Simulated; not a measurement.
# Pb2NiPdO4, r2SCAN: a self-consistent calculation at fixed positions

Program: an electronic-structure code (development build), plane waves with its own PAW datasets. The cell is a crystal's, with a point defect. It was generated, and needn't be a real material.

## Input

Lengths are in Å, energies in eV and positions fractional. Keys for the starting density, mixing and convergence are left out.

```yaml
crystal:
  lattice:
    - [0.003099, 0.006058, 4.473531]
    - [4.544011, -2.628378, 2.236361]
    - [4.527202, 2.604638, -2.230069]
  atoms:
    - { symbol: Pb, position: [0.041981, 0.750906, 0.243651] }
    - { symbol: Pb, position: [0.969353, 0.240497, 0.758637] }
    - { symbol: Ni, position: [0.503494, 0.006972, 0.499197] }
    - { symbol: Pd, position: [0.490389, 0.507974, 0.99769] }
    - { symbol: O, position: [0.98925, 0.351983, 0.349168] }
    - { symbol: O, position: [0.49613, 0.151276, 0.127543] }
    - { symbol: O, position: [0.97162, 0.660078, 0.628583] }
    - { symbol: O, position: [0.492785, 0.851678, 0.860297] }
kpoints:
  mp_grid: { grid: [5, 4, 4], shift: [0.5, 0.0, 0.0] }
magnetization:
  spin_polarized: false
scf:
  occupations: { method: fermi_dirac }
  lower_state_search: "off"
hamiltonian:
  pseudopotentials: { kind: paw }
  xc: r2scan
basis:
  ecutwfc: 500
```

## Result

- Free energy: -38943.8061 eV per cell, -4867.9758 eV per atom (its zero depends on the PAW datasets)
- Energy extrapolated to zero smearing: -38943.7913 eV per cell
- Valence electrons: 88
- k-points at the start of the run: 42
- Spin: not polarised

Electrons near each atom are the smooth valence density's integral over a sphere (radii in Å: Pb 1.40, Ni 1.38, Pd 1.40, O 0.95). The spheres may overlap, only waves up to 11 Å⁻¹ are summed, and the values aren't ionic charges.

| Atom | Electrons |
|---|---|
| Pb 1 | 12.08 |
| Pb 2 | 12.13 |
| Ni 3 | 17.88 |
| Pd 4 | 17.95 |
| O 5 | 5.73 |
| O 6 | 5.75 |
| O 7 | 5.71 |
| O 8 | 5.77 |

Long-wave Fourier components of the smooth valence density, as its integral over the cell times exp(-iG·r), in electrons:

| h k l | d, Å | Re | Im |
|---|---|---|---|
| 0 1 0 | 4.547 | 1.95 | 0.24 |
| 0 1 1 | 4.536 | -14.8 | 1.37 |
| 0 0 1 | 4.527 | 0.20 | -0.08 |
| 1 1 0 | 4.014 | -8.33 | 0.41 |
| 1 0 -1 | 4.010 | -6.33 | -1.51 |
| 1 0 0 | 3.407 | -10.7 | -0.17 |
| 1 1 -1 | 3.397 | 11.0 | -0.78 |
| 1 -1 -1 | 2.727 | 35.5 | 0.29 |
| 1 2 0 | 2.725 | -36.3 | 1.50 |
| 1 1 1 | 2.721 | 36.7 | -0.85 |
| 1 0 -2 | 2.713 | -37.3 | 0.34 |
| 0 2 1 | 2.625 | -1.82 | -0.02 |
| 0 1 -1 | 2.619 | -19.8 | -0.41 |
| 0 1 2 | 2.613 | 3.50 | 0.08 |

This state isn't known to be the ground state.
